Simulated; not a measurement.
# Fe2Pd2, a composed functional: a self-consistent calculation at fixed positions

Program: an electronic-structure code (development build), plane waves with its own PAW datasets. The cell is a known structure type with other elements put in, at an estimated volume. It was generated, and needn't be a real material.

## Input

Lengths are in Å, energies in eV and positions fractional. Keys for the starting density, mixing and convergence are left out.

```yaml
crystal:
  lattice:
    - [3.132557, 0.0, 0.0]
    - [1.566278, -4.422976, 0.0]
    - [0.0, 0.0, -3.813401]
  atoms:
    - { symbol: Fe, position: [0.14, 0.72, 0.75] }
    - { symbol: Fe, position: [0.86, 0.28, 0.25] }
    - { symbol: Pd, position: [0.415, 0.17, 0.75] }
    - { symbol: Pd, position: [0.585, 0.83, 0.25] }
kpoints:
  mp_grid: { grid: [6, 4, 5], shift: [0.5, 0.0, 0.5] }
magnetization:
  spin_polarized: false
scf:
  occupations: { method: fermi_dirac }
  lower_state_search: "off"
hamiltonian:
  pseudopotentials: { kind: paw }
  xc: { exchange: r2scan, correlation: pbe }
basis:
  ecutwfc: 500
```

## Result

- Free energy: -22936.3740 eV per cell, -5734.0935 eV per atom (its zero depends on the PAW datasets)
- Energy extrapolated to zero smearing: -22936.2358 eV per cell
- Valence electrons: 68
- k-points at the start of the run: 36
- Spin: not polarised

Electrons near each atom are the smooth valence density's integral over a sphere (radii in Å: Fe 1.40, Pd 1.40). The spheres may overlap, only waves up to 11 Å⁻¹ are summed, and the values aren't ionic charges.

| Atom | Electrons |
|---|---|
| Fe 1 | 15.84 |
| Fe 2 | 15.84 |
| Pd 3 | 17.82 |
| Pd 4 | 17.82 |

Long-wave Fourier components of the smooth valence density, as the integral over the cell of the density times exp(-iG·r), in electrons:

| h k l | d, Å | Re | Im |
|---|---|---|---|
| 0 1 0 | 4.423 | 8.94 | 0.00 |
| 1 0 0 | 2.953 | -5.29 | 0.00 |
| 1 1 0 | 2.953 | -5.30 | 0.00 |
| 0 1 1 | 2.888 | -2.21 | 0.00 |
| 0 1 -1 | 2.888 | 2.21 | 0.00 |
| 1 1 1 | 2.335 | -24.1 | 0.00 |
| 1 1 -1 | 2.335 | 24.1 | 0.00 |
| 1 0 1 | 2.335 | 24.1 | 0.00 |
| 1 0 -1 | 2.335 | -24.1 | 0.00 |
| 0 2 0 | 2.212 | -26.2 | 0.00 |
| 1 2 0 | 2.147 | -15.2 | 0.00 |
| 1 -1 0 | 2.147 | -15.2 | 0.00 |
| 0 2 1 | 1.913 | 17.5 | 0.00 |
| 0 2 -1 | 1.913 | -17.5 | 0.00 |

This state isn't known to be the ground state. Spin polarisation was switched off, and a magnetic state may lie much lower.
